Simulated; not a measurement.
# Cs2Ni2Cl6, a composed functional: a self-consistent calculation at fixed positions

Program: an electronic-structure code (development build), plane waves with its own PAW datasets. The cell is a slab in vacuum. It was generated, and needn't be a real material.

## Input

Lengths are in Å, energies in eV and positions fractional. Keys for the starting density, mixing and convergence are left out.

```yaml
crystal:
  lattice:
    - [7.131823, 0.0, 0.0]
    - [0.087962, 5.981129, 0.0]
    - [0.0, 0.0, 22.21936495]
  atoms:
    - { symbol: Cs, position: [0.481295, 0.729849, 0.43064868] }
    - { symbol: Cs, position: [0.973662, 0.257867, 0.53214961] }
    - { symbol: Ni, position: [0.48406, 0.032788, 0.61745081] }
    - { symbol: Ni, position: [0.484892, 0.51107, 0.61440179] }
    - { symbol: Cl, position: [0.188796, 0.212928, 0.38491966] }
    - { symbol: Cl, position: [0.707438, 0.730865, 0.57225914] }
    - { symbol: Cl, position: [0.478472, 0.26271, 0.52276484] }
    - { symbol: Cl, position: [0.226549, 0.788269, 0.57545576] }
    - { symbol: Cl, position: [0.714123, 0.29686, 0.38254919] }
    - { symbol: Cl, position: [0.980302, 0.773816, 0.4207157] }
kpoints:
  mp_grid: { grid: [3, 3, 1], shift: [0.5, 0.0, 0.0] }
magnetization:
  spin_polarized: false
scf:
  occupations: { method: fermi_dirac }
  lower_state_search: "off"
hamiltonian:
  pseudopotentials: { kind: paw }
  xc: { exchange: r2scan, correlation: pbesol }
efield:
  axis: 3
  dipole_correction: true
  amplitude: 0.258
basis:
  ecutwfc: 500
```

## Result

- Free energy: -29615.8388 eV per cell, -2961.5839 eV per atom (its zero depends on the PAW datasets)
- Energy extrapolated to zero smearing: -29615.5534 eV per cell
- Valence electrons: 96
- k-points at the start of the run: 5
- Spin: not polarised

Electrons near each atom are the smooth valence density's integral over a sphere (radii in Å: Cs 1.40, Ni 1.38, Cl 1.28). The spheres may overlap, only waves up to 11 Å⁻¹ are summed, and the values aren't ionic charges.

| Atom | Electrons |
|---|---|
| Cs 1 | 6.69 |
| Cs 2 | 6.69 |
| Ni 3 | 16.94 |
| Ni 4 | 17.07 |
| Cl 5 | 5.99 |
| Cl 6 | 6.22 |
| Cl 7 | 6.17 |
| Cl 8 | 6.18 |
| Cl 9 | 6.03 |
| Cl 10 | 6.03 |

Long-wave Fourier components of the smooth valence density, as its integral over the cell times exp(-iG·r), in electrons:

| h k l | d, Å | Re | Im |
|---|---|---|---|
| 0 0 1 | 22.219 | -78.9 | 16.2 |
| 0 0 2 | 11.110 | 36.3 | -25.2 |
| 0 0 3 | 7.407 | 10.6 | 23.4 |
| 1 0 0 | 7.131 | -33.2 | -2.84 |
| 1 0 1 | 6.790 | 27.6 | -20.5 |
| 1 0 -1 | 6.790 | 22.4 | 24.8 |
| 1 0 2 | 6.001 | -8.53 | 32.9 |
| 1 0 -2 | 6.001 | -1.21 | -33.5 |
| 0 1 0 | 5.981 | -0.69 | -2.05 |
| 0 1 1 | 5.776 | -3.00 | 1.27 |
| 0 1 -1 | 5.776 | 4.58 | 0.48 |
| 0 0 4 | 5.555 | -40.6 | -12.3 |
| 0 1 2 | 5.266 | 3.49 | 1.03 |
| 0 1 -2 | 5.266 | -5.46 | 1.62 |

This state isn't known to be the ground state.
